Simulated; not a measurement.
# LaO3Fe2, B3LYP: a self-consistent calculation at fixed positions

Program: an electronic-structure code (development build), plane waves with its own PAW datasets. The cell is a known structure type with other elements put in, then strained and with its atoms displaced. It was generated, and needn't be a real material.

## Input

Lengths are in Å, energies in eV and positions fractional. Keys for the starting density, mixing and convergence are left out.

```yaml
crystal:
  lattice:
    - [3.207981, -0.021182, -0.046182]
    - [-1.622335, 2.804834, -0.051956]
    - [-0.117888, -0.221207, 8.064744]
  atoms:
    - { symbol: La, position: [0.973286, 0.954552, 0.494588], spin: 0.0 }
    - { symbol: O, position: [0.327469, 0.610666, 0.69405], spin: 0.0 }
    - { symbol: O, position: [0.695783, 0.344004, 0.319609], spin: 0.0 }
    - { symbol: O, position: [0.943836, 0.031926, 0.020847], spin: 0.0 }
    - { symbol: Fe, position: [0.332995, 0.631157, 0.172028], spin: 4.0 }
    - { symbol: Fe, position: [0.751111, 0.379364, 0.822634], spin: -4.0 }
kpoints:
  mp_grid: { grid: [4, 4, 1], shift: [0, 0, 0] }
magnetization:
  spin_polarized: true
scf:
  occupations: { method: fermi_dirac }
hamiltonian:
  pseudopotentials: { kind: paw }
  xc: b3lyp
basis:
  ecutwfc: 420
```

## Result

The hybrid ran on the mesh above. Its free energy and density were then corrected to a 6×6×3 mesh, by adding the change that a BLYP run showed between the two meshes.

- Free energy: -16947.7641 eV per cell, -2824.6274 eV per atom (its zero depends on the PAW datasets)
- Valence electrons: 61
- k-points at the start of the run: 10
- Spin: collinear
- Total spin moment of the cell: about 0.2 μB

Electrons near each atom are the smooth valence density's integral over a sphere (radii in Å: La 1.40, O 0.95, Fe 1.40). The spheres may overlap, only waves up to 11 Å⁻¹ are summed, and the values aren't ionic charges. The spin moments are the program's own, from other spheres that don't overlap.

| Atom | Electrons | Spin moment, μB |
|---|---|---|
| La 1 | 8.68 | 0.02 |
| O 2 | 5.80 | -0.13 |
| O 3 | 5.84 | 0.11 |
| O 4 | 5.66 | 0.08 |
| Fe 5 | 15.35 | 3.34 |
| Fe 6 | 15.35 | -3.19 |

Long-wave Fourier components of the smooth valence density, as its integral over the cell times exp(-iG·r), in electrons:

| h k l | d, Å | Re | Im |
|---|---|---|---|
| 0 0 1 | 8.053 | 5.73 | -0.64 |
| 0 0 2 | 4.027 | -11.2 | -0.82 |
| 1 -1 0 | 2.798 | -7.06 | 5.18 |
| 0 1 0 | 2.791 | -13.4 | -0.16 |
| 1 0 0 | 2.763 | -1.36 | 3.76 |
| 0 0 3 | 2.684 | -12.7 | -4.04 |
| 0 1 -1 | 2.683 | -11.5 | 1.36 |
| 1 0 -1 | 2.657 | 10.0 | -2.74 |
| 1 -1 1 | 2.644 | 6.09 | 1.00 |
| 1 -1 -1 | 2.642 | -12.1 | 6.86 |
| 0 1 1 | 2.594 | 4.00 | -2.69 |
| 1 0 1 | 2.573 | -10.6 | 4.32 |
| 0 1 -2 | 2.355 | 2.52 | 0.92 |
| 1 0 -2 | 2.336 | 29.7 | -2.96 |

This state isn't known to be the ground state. A hybrid can settle in a wrong state on a partly filled d or f shell, so these values are doubtful.
